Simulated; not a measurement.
# SnH3, PBE: a self-consistent calculation at fixed positions

Program: an electronic-structure code (development build), plane waves with its own PAW datasets. The system is an isolated atom, molecule or cluster in a periodic box.

## Input

Lengths are in Å, energies in eV and positions fractional. Keys for the starting density, mixing and convergence are left out.

```yaml
crystal:
  lattice:
    - [12.147222, 0.0, 0.0]
    - [0.0, 11.889221, 0.0]
    - [0.0, 0.0, 10.800928]
  atoms:
    - { symbol: Sn, position: [0.533638665, 0.472258201, 0.552996476], spin: -1.0 }
    - { symbol: H, position: [0.398357844, 0.472233518, 0.520788769] }
    - { symbol: H, position: [0.601642156, 0.39250927, 0.447003524] }
    - { symbol: H, position: [0.581119727, 0.60749073, 0.548064296] }
kpoints:
  mp_grid: { grid: [1, 1, 1], shift: [0.0, 0.0, 0.0] }
magnetization:
  spin_polarized: true
scf:
  occupations: { method: fermi_dirac }
hamiltonian:
  pseudopotentials: { kind: paw }
  xc: pbe
basis:
  ecutwfc: 420
```

## Result

- Free energy: -6069.4442 eV per cell, -1517.3610 eV per atom (its zero depends on the PAW datasets)
- Valence electrons: 17
- Spin: collinear
- Total spin moment of the cell: about -1.0 μB

Electrons near each atom are the smooth valence density's integral over a sphere (radii in Å: Sn 1.40, H 0.66). The spheres may overlap, only waves up to 11 Å⁻¹ are summed, and the values aren't ionic charges. The spin moments are the program's own, from other spheres that don't overlap.

| Atom | Electrons | Spin moment, μB |
|---|---|---|
| Sn 1 | 12.47 | -0.03 |
| H 2 | 0.67 | -0.03 |
| H 3 | 0.66 | -0.03 |
| H 4 | 0.65 | -0.03 |

Long-wave Fourier components of the smooth valence density, as its integral over the cell times exp(-iG·r), in electrons:

| h k l | d, Å | Re | Im |
|---|---|---|---|
| 1 0 0 | 12.147 | -15.5 | 3.30 |
| 0 1 0 | 11.889 | -15.7 | -2.48 |
| 0 0 1 | 10.801 | -15.3 | 4.41 |
| 1 1 0 | 8.497 | 14.8 | -0.63 |
| 1 -1 0 | 8.497 | 13.9 | -5.15 |
| 1 0 1 | 8.072 | 13.3 | -7.09 |
| 1 0 -1 | 8.072 | 14.8 | 1.22 |
| 0 1 1 | 7.995 | 14.5 | -1.95 |
| 0 1 -1 | 7.995 | 13.8 | 6.40 |
| 1 1 1 | 6.678 | -13.0 | 4.41 |
| 1 1 -1 | 6.678 | -13.7 | -3.31 |
| 1 -1 1 | 6.678 | -11.5 | 8.62 |
| 1 -1 -1 | 6.678 | -13.7 | 0.60 |
| 2 0 0 | 6.074 | 11.8 | -5.69 |

This state isn't known to be the ground state.
